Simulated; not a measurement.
# FeI2, PBE: a self-consistent calculation at fixed positions

Program: an electronic-structure code (development build), plane waves with its own PAW datasets. The cell is strained, with displaced atoms. It was generated, and needn't be a real material.

## Input

Lengths are in Å, energies in eV and positions fractional. Keys for the starting density, mixing and convergence are left out.

```yaml
crystal:
  lattice:
    - [2.054224, 3.436117, -0.069677]
    - [-2.142829, 3.487273, -0.047442]
    - [-0.037149, -0.112977, 6.828498]
  atoms:
    - { symbol: Fe, position: [0.002735, 0.029271, 0.004138] }
    - { symbol: I, position: [0.399315, 0.293054, 0.247302] }
    - { symbol: I, position: [0.715243, 0.677194, 0.777884] }
kpoints:
  mp_grid: { grid: [5, 5, 3], shift: [0.0, 0.5, 0.0] }
magnetization:
  spin_polarized: false
scf:
  occupations: { method: cold, width: 0.2516 }
  lower_state_search: "off"
hamiltonian:
  pseudopotentials: { kind: paw }
  xc: pbe
basis:
  ecutwfc: 420
```

## Result

- Free energy: -19505.2971 eV per cell, -6501.7657 eV per atom (its zero depends on the PAW datasets)
- Energy extrapolated to zero smearing: -19505.3336 eV per cell
- Valence electrons: 50
- k-points at the start of the run: 38
- Spin: not polarised

Electrons near each atom are the smooth valence density's integral over a sphere (radii in Å: Fe 1.40, I 1.40). The spheres may overlap, only waves up to 11 Å⁻¹ are summed, and the values aren't ionic charges.

| Atom | Electrons |
|---|---|
| Fe 1 | 15.21 |
| I 2 | 15.03 |
| I 3 | 15.04 |

Long-wave Fourier components of the smooth valence density, as its integral over the cell times exp(-iG·r), in electrons:

| h k l | d, Å | Re | Im |
|---|---|---|---|
| 0 0 1 | 6.825 | 17.7 | -0.63 |
| 0 1 0 | 3.629 | 4.07 | -3.08 |
| 1 0 0 | 3.548 | 0.66 | 4.23 |
| 1 1 0 | 3.459 | -0.78 | 1.05 |
| 0 0 2 | 3.413 | -9.44 | 2.83 |
| 0 1 -1 | 3.214 | 30.5 | 1.38 |
| 0 1 1 | 3.194 | -8.96 | -2.79 |
| 1 0 -1 | 3.183 | 27.6 | -4.46 |
| 1 1 -1 | 3.128 | -6.20 | 1.32 |
| 1 0 1 | 3.114 | -5.07 | 7.41 |
| 1 1 1 | 3.045 | 25.6 | -7.74 |
| 0 1 -2 | 2.496 | 18.7 | 0.83 |
| 1 0 -2 | 2.493 | 21.6 | -1.95 |
| 0 1 2 | 2.476 | 12.6 | -2.55 |

This state isn't known to be the ground state.
